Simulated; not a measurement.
# Cs4P6, a composed functional: a self-consistent calculation at fixed positions

Program: an electronic-structure code (development build), plane waves with its own PAW datasets. The cell is strained, with displaced atoms. It was generated, and needn't be a real material.

## Input

Lengths are in Å, energies in eV and positions fractional. Keys for the starting density, mixing and convergence are left out.

```yaml
crystal:
  lattice:
    - [-4.908481, 0.02502, 4.68175]
    - [4.855752, -0.061748, 4.626037]
    - [-0.091619, 7.1548, 4.624709]
  atoms:
    - { symbol: Cs, position: [0.759806, 0.266615, 0.500326] }
    - { symbol: Cs, position: [0.255372, 0.740716, 0.498734] }
    - { symbol: P, position: [0.130611, 0.11822, 0.130373] }
    - { symbol: P, position: [0.268971, 0.276638, 0.859185] }
    - { symbol: P, position: [0.877108, 0.888609, 0.86621] }
    - { symbol: P, position: [0.727102, 0.734927, 0.140689] }
    - { symbol: P, position: [0.868947, 0.842387, 0.282741] }
    - { symbol: P, position: [0.159932, 0.147778, 0.706674] }
    - { symbol: Cs, position: [0.699671, 0.308867, 0.007762] }
    - { symbol: Cs, position: [0.30317, 0.724778, 0.9765] }
kpoints:
  mp_grid: { grid: [2, 2, 2], shift: [0, 0, 0] }
magnetization:
  spin_polarized: false
scf:
  occupations: { method: gaussian, width: 0.0299 }
hamiltonian:
  pseudopotentials: { kind: paw }
  xc:
    exchange: pbe
    correlation: pbe
    exx: { coeff: 0.172, omega: 0.112 }
basis:
  ecutwfc: 420
```

## Result

The hybrid ran on the mesh above. Its free energy and density were then corrected to a 3×3×3 mesh, by adding the change that a PBE run showed between the two meshes.

- Free energy: -27236.7461 eV per cell, -2723.6746 eV per atom (its zero depends on the PAW datasets)
- Valence electrons: 66
- k-points at the start of the run: 8
- Spin: not polarised

Electrons near each atom are the smooth valence density's integral over a sphere (radii in Å: Cs 1.40, P 1.39). The spheres may overlap, only waves up to 11 Å⁻¹ are summed, and the values aren't ionic charges.

| Atom | Electrons |
|---|---|
| Cs 1 | 6.70 |
| Cs 2 | 6.70 |
| P 3 | 5.05 |
| P 4 | 5.06 |
| P 5 | 5.01 |
| P 6 | 5.05 |
| P 7 | 4.86 |
| P 8 | 4.81 |
| Cs 9 | 6.71 |
| Cs 10 | 6.72 |

Long-wave Fourier components of the smooth valence density, as its integral over the cell times exp(-iG·r), in electrons:

| h k l | d, Å | Re | Im |
|---|---|---|---|
| 0 0 1 | 7.172 | 9.08 | 0.68 |
| 1 0 1 | 6.142 | 6.73 | -0.34 |
| 0 1 0 | 6.112 | 5.03 | 0.46 |
| 1 0 0 | 6.111 | 5.34 | -0.57 |
| 0 1 1 | 6.027 | 7.23 | 0.39 |
| 1 -1 0 | 4.881 | -0.12 | -1.15 |
| 1 1 1 | 4.654 | -3.65 | 0.15 |
| 1 -1 1 | 4.070 | 6.68 | -1.10 |
| 1 -1 -1 | 4.002 | 8.65 | -0.33 |
| 0 1 -1 | 3.926 | -5.31 | 0.21 |
| 1 0 2 | 3.919 | -4.89 | 0.11 |
| 1 1 0 | 3.918 | 11.0 | -1.44 |
| 1 0 -1 | 3.894 | -8.12 | 0.61 |
| 1 1 2 | 3.889 | 10.8 | -0.59 |

This state isn't known to be the ground state.
